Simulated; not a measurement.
# Si4Ce2Ag4, r2SCAN +U: a self-consistent calculation at fixed positions

Program: an electronic-structure code (development build), plane waves with its own PAW datasets. The cell is a known structure type with other elements put in, at an estimated volume. It was generated, and needn't be a real material.

## Input

Lengths are in Å, energies in eV and positions fractional. Keys for the starting density, mixing and convergence are left out.

```yaml
crystal:
  lattice:
    - [4.24770266, 4.24770266, 0.0]
    - [6.37155399, 2.12385133, -5.44590387]
    - [2.12385133, 6.37155399, -5.44590387]
  atoms:
    - { symbol: Si, position: [0.256, 0.122, 0.122], spin: 0.0 }
    - { symbol: Si, position: [0.756, 0.622, 0.622], spin: 0.0 }
    - { symbol: Si, position: [0.244, 0.378, 0.378], spin: 0.0 }
    - { symbol: Si, position: [0.744, 0.878, 0.878], spin: 0.0 }
    - { symbol: Ce, position: [0.0, 0.0, 0.0], spin: 1.0 }
    - { symbol: Ce, position: [0.5, 0.5, 0.5], spin: -1.0 }
    - { symbol: Ag, position: [0.25, 0.0, 0.5], spin: 0.0 }
    - { symbol: Ag, position: [0.75, 0.5, 0.0], spin: 0.0 }
    - { symbol: Ag, position: [0.25, 0.5, 0.0], spin: 0.0 }
    - { symbol: Ag, position: [0.75, 0.0, 0.5], spin: 0.0 }
kpoints:
  mp_grid: { grid: [5, 4, 4], shift: [0.5, 0.0, 0.0] }
magnetization:
  spin_polarized: true
scf:
  occupations: { method: gaussian, width: 0.0278 }
hamiltonian:
  pseudopotentials: { kind: paw }
  xc: r2scan
  hubbard:
    projectors: all-electron-ortho-atomic
    sites: [{ species: Ce, l: f, u_eff: 4.52 }]
basis:
  ecutwfc: 500
```

## Result

- Free energy: -46154.6369 eV per cell, -4615.4637 eV per atom (its zero depends on the PAW datasets)
- Energy extrapolated to zero smearing: -46154.6365 eV per cell
- Valence electrons: 116
- k-points at the start of the run: 27
- Spin: collinear
- Total spin moment of the cell: about 0.0 μB

Electrons near each atom are the smooth valence density's integral over a sphere (radii in Å: Si 1.40, Ce 1.40, Ag 1.40). The spheres may overlap, only waves up to 11 Å⁻¹ are summed, and the values aren't ionic charges. The spin moments are the program's own, from other spheres that don't overlap.

| Atom | Electrons | Spin moment, μB |
|---|---|---|
| Si 1 | 3.41 | 0.00 |
| Si 2 | 3.41 | 0.00 |
| Si 3 | 3.41 | 0.00 |
| Si 4 | 3.41 | 0.00 |
| Ce 5 | 9.24 | 1.01 |
| Ce 6 | 9.24 | -1.01 |
| Ag 7 | 18.33 | 0.00 |
| Ag 8 | 18.33 | 0.00 |
| Ag 9 | 18.33 | 0.00 |
| Ag 10 | 18.33 | 0.00 |

Long-wave Fourier components of the smooth valence density, as its integral over the cell times exp(-iG·r), in electrons:

| h k l | d, Å | Re | Im |
|---|---|---|---|
| 0 1 1 | 5.446 | -48.6 | 0.00 |
| 1 1 0 | 3.957 | 7.57 | 0.00 |
| 1 2 1 | 3.957 | 7.57 | 0.00 |
| 1 0 1 | 3.957 | 7.57 | 0.00 |
| 1 1 2 | 3.957 | 7.57 | 0.00 |
| 0 1 -1 | 3.004 | -37.4 | 0.00 |
| 2 2 2 | 3.004 | -37.4 | 0.00 |
| 1 0 -1 | 2.760 | 9.94 | 0.00 |
| 1 3 2 | 2.760 | 9.93 | 0.00 |
| 1 2 3 | 2.760 | 9.93 | 0.00 |
| 1 -1 0 | 2.760 | 9.94 | 0.00 |
| 0 2 2 | 2.723 | 51.0 | 0.00 |
| 0 0 2 | 2.630 | 52.5 | 0.00 |
| 0 2 0 | 2.630 | 52.5 | 0.00 |

This state isn't known to be the ground state. An open f shell has many self-consistent states, and a run often ends in a higher one.
